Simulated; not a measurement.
# Sn3NiSr, PBE: a self-consistent calculation at fixed positions

Program: an electronic-structure code (development build), plane waves with its own PAW datasets. The cell is strained, with displaced atoms. It was generated, and needn't be a real material.

## Input

Lengths are in Å, energies in eV and positions fractional. Keys for the starting density, mixing and convergence are left out.

```yaml
crystal:
  lattice:
    - [-0.076859, 4.911294, 0.010243]
    - [4.677411, -0.076859, -0.01523]
    - [2.317755, 2.405461, -5.454887]
  atoms:
    - { symbol: Sn, position: [0.736087, 0.264543, 0.507391] }
    - { symbol: Sn, position: [0.249487, 0.734011, 0.511371] }
    - { symbol: Sn, position: [0.410159, 0.437205, 0.147297] }
    - { symbol: Ni, position: [0.645292, 0.667025, 0.686471] }
    - { symbol: Sr, position: [0.01348, 0.01271, 0.999533] }
kpoints:
  mp_grid: { grid: [4, 4, 4], shift: [0.5, 0.5, 0.0] }
magnetization:
  spin_polarized: false
scf:
  occupations: { method: fermi_dirac }
  lower_state_search: "off"
hamiltonian:
  pseudopotentials: { kind: paw }
  xc: pbe
basis:
  ecutwfc: 420
```

## Result

- Free energy: -27458.5862 eV per cell, -5491.7172 eV per atom (its zero depends on the PAW datasets)
- Energy extrapolated to zero smearing: -27458.5536 eV per cell
- Valence electrons: 70
- k-points at the start of the run: 32
- Spin: not polarised

Electrons near each atom are the smooth valence density's integral over a sphere (radii in Å: Sn 1.40, Ni 1.38, Sr 1.40). The spheres may overlap, only waves up to 11 Å⁻¹ are summed, and the values aren't ionic charges.

| Atom | Electrons |
|---|---|
| Sn 1 | 12.31 |
| Sn 2 | 12.28 |
| Sn 3 | 12.32 |
| Ni 4 | 17.72 |
| Sr 5 | 8.04 |

Long-wave Fourier components of the smooth valence density, as the integral over the cell of the density times exp(-iG·r), in electrons:

| h k l | d, Å | Re | Im |
|---|---|---|---|
| 0 0 1 | 5.452 | -15.0 | 7.29 |
| 1 0 0 | 4.483 | -13.0 | 6.21 |
| 1 0 1 | 4.470 | -9.97 | -10.6 |
| 0 1 1 | 4.307 | -10.4 | -7.77 |
| 0 1 0 | 4.287 | -13.0 | 9.03 |
| 1 -1 0 | 3.441 | 10.6 | 2.75 |
| 1 1 1 | 3.333 | 10.4 | -0.26 |
| 1 0 -1 | 2.927 | 17.3 | -4.84 |
| 1 -1 -1 | 2.920 | 20.3 | -4.38 |
| 1 0 2 | 2.916 | 14.5 | 5.84 |
| 1 -1 1 | 2.900 | 18.9 | 5.80 |
| 0 1 2 | 2.879 | 15.3 | 4.32 |
| 0 1 -1 | 2.861 | 17.3 | -6.22 |
| 1 1 2 | 2.846 | 19.3 | 4.39 |

This state isn't known to be the ground state. Spin polarisation was switched off, and a magnetic state may lie much lower.
